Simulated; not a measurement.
# Cd2Cr4O8, LDA: a self-consistent calculation at fixed positions

Program: an electronic-structure code (development build), plane waves with its own PAW datasets. The cell is strained, with displaced atoms. It was generated, and needn't be a real material.

## Input

Lengths are in Å, energies in eV and positions fractional. Keys for the starting density, mixing and convergence are left out.

```yaml
crystal:
  lattice:
    - [-0.036163, 4.300525, 4.292737]
    - [4.243695, 0.020151, 4.236422]
    - [4.31359, 4.314105, -0.049743]
  atoms:
    - { symbol: Cd, position: [0.006518, 0.998524, 0.989744] }
    - { symbol: Cd, position: [0.241996, 0.257871, 0.23438] }
    - { symbol: Cr, position: [0.634391, 0.612592, 0.644709] }
    - { symbol: Cr, position: [0.144411, 0.627409, 0.627759] }
    - { symbol: Cr, position: [0.626315, 0.641752, 0.115839] }
    - { symbol: Cr, position: [0.627484, 0.115826, 0.627982] }
    - { symbol: O, position: [0.386181, 0.396887, 0.374728] }
    - { symbol: O, position: [0.385388, 0.887497, 0.854148] }
    - { symbol: O, position: [0.383656, 0.377786, 0.847415] }
    - { symbol: O, position: [0.848018, 0.407302, 0.876031] }
    - { symbol: O, position: [0.848367, 0.376783, 0.390469] }
    - { symbol: O, position: [0.855012, 0.859565, 0.863606] }
    - { symbol: O, position: [0.39591, 0.833693, 0.397176] }
    - { symbol: O, position: [0.88931, 0.842209, 0.40707] }
kpoints:
  mp_grid: { grid: [4, 4, 4], shift: [0.0, 0.5, 0.0] }
magnetization:
  spin_polarized: false
scf:
  occupations: { method: fermi_dirac }
  lower_state_search: "off"
hamiltonian:
  pseudopotentials: { kind: paw }
  xc: lda
basis:
  ecutwfc: 420
```

## Result

- Free energy: -33966.9896 eV per cell, -2426.2135 eV per atom (its zero depends on the PAW datasets)
- Energy extrapolated to zero smearing: -33966.6501 eV per cell
- Valence electrons: 144
- k-points at the start of the run: 32
- Spin: not polarised

Electrons near each atom are the smooth valence density's integral over a sphere (radii in Å: Cd 1.40, Cr 1.40, O 0.95). The spheres may overlap, only waves up to 11 Å⁻¹ are summed, and the values aren't ionic charges.

| Atom | Electrons |
|---|---|
| Cd 1 | 19.39 |
| Cd 2 | 19.34 |
| Cr 3 | 13.77 |
| Cr 4 | 13.81 |
| Cr 5 | 13.75 |
| Cr 6 | 13.72 |
| O 7 | 5.62 |
| O 8 | 5.70 |
| O 9 | 5.71 |
| O 10 | 5.69 |
| O 11 | 5.66 |
| O 12 | 5.71 |
| O 13 | 5.66 |
| O 14 | 5.62 |

Long-wave Fourier components of the smooth valence density, as the integral over the cell of the density times exp(-iG·r), in electrons:

| h k l | d, Å | Re | Im |
|---|---|---|---|
| 0 0 1 | 5.010 | 0.73 | 5.65 |
| 1 0 0 | 4.989 | -1.95 | 1.26 |
| 1 1 1 | 4.933 | -4.80 | -1.56 |
| 0 1 0 | 4.902 | -2.97 | 3.70 |
| 1 0 1 | 4.297 | -1.54 | -2.04 |
| 0 1 1 | 4.296 | -0.31 | 0.47 |
| 1 1 0 | 4.288 | 0.24 | -0.69 |
| 1 0 -1 | 3.073 | 27.5 | 1.16 |
| 1 1 2 | 3.050 | 27.5 | 3.35 |
| 2 1 1 | 3.038 | 27.9 | 3.59 |
| 0 1 -1 | 3.033 | 27.5 | -2.90 |
| 1 -1 0 | 3.026 | 27.3 | 0.16 |
| 1 2 1 | 2.998 | 27.4 | -1.83 |
| 0 1 2 | 2.613 | 22.1 | 23.1 |

This state isn't known to be the ground state. Spin polarisation was switched off, and a magnetic state may lie much lower.
